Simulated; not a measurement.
# Rh2Nd2, a composed functional: a self-consistent calculation at fixed positions

Program: an electronic-structure code (development build), plane waves with its own PAW datasets. The cell is a known structure type with other elements put in, then strained and with its atoms displaced. It was generated, and needn't be a real material.

## Input

Lengths are in Å, energies in eV and positions fractional. Keys for the starting density, mixing and convergence are left out.

```yaml
crystal:
  lattice:
    - [3.796536, -0.044256, -0.002687]
    - [1.959169, -5.239619, -0.022654]
    - [0.003064, -0.017662, -4.494408]
  atoms:
    - { symbol: Rh, position: [0.076504, 0.863239, 0.262999] }
    - { symbol: Rh, position: [0.894613, 0.105977, 0.757757] }
    - { symbol: Nd, position: [0.358431, 0.266595, 0.255756] }
    - { symbol: Nd, position: [0.572965, 0.72742, 0.736325] }
kpoints:
  mp_grid: { grid: [5, 4, 4], shift: [0.0, 0.0, 0.0] }
magnetization:
  spin_polarized: false
scf:
  occupations: { method: fermi_dirac }
  lower_state_search: "off"
hamiltonian:
  pseudopotentials: { kind: paw }
  xc: { exchange: { rpw86: 0.83, rpbe: 0.17 }, correlation: lyp }
basis:
  ecutwfc: 420
```

## Result

- Free energy: -27626.2295 eV per cell, -6906.5574 eV per atom (its zero depends on the PAW datasets)
- Energy extrapolated to zero smearing: -27625.7855 eV per cell
- Valence electrons: 62
- k-points at the start of the run: 42
- Spin: not polarised

Electrons near each atom are the smooth valence density's integral over a sphere (radii in Å: Rh 1.40, Nd 1.40). The spheres may overlap, only waves up to 11 Å⁻¹ are summed, and the values aren't ionic charges.

| Atom | Electrons |
|---|---|
| Rh 1 | 16.48 |
| Rh 2 | 16.49 |
| Nd 3 | 11.66 |
| Nd 4 | 11.73 |

Long-wave Fourier components of the smooth valence density, as the integral over the cell of the density times exp(-iG·r), in electrons:

| h k l | d, Å | Re | Im |
|---|---|---|---|
| 0 1 0 | 5.216 | 18.3 | 1.99 |
| 0 0 1 | 4.494 | -1.64 | 0.01 |
| 1 1 0 | 3.594 | 15.5 | 2.53 |
| 1 0 0 | 3.541 | 8.30 | -0.80 |
| 0 1 1 | 3.418 | 1.18 | -0.15 |
| 0 1 -1 | 3.392 | -1.35 | -2.78 |
| 1 1 1 | 2.812 | 13.8 | 3.16 |
| 1 1 -1 | 2.801 | -13.6 | -3.08 |
| 1 0 -1 | 2.783 | 18.3 | 3.15 |
| 1 0 1 | 2.779 | -17.8 | -1.89 |
| 0 2 0 | 2.608 | -9.69 | -0.23 |
| 1 2 0 | 2.594 | 19.8 | 5.46 |
| 1 -1 0 | 2.535 | 11.4 | 1.41 |
| 0 2 1 | 2.264 | 18.2 | 2.19 |

This state isn't known to be the ground state. Spin polarisation was switched off, and a magnetic state may lie much lower.
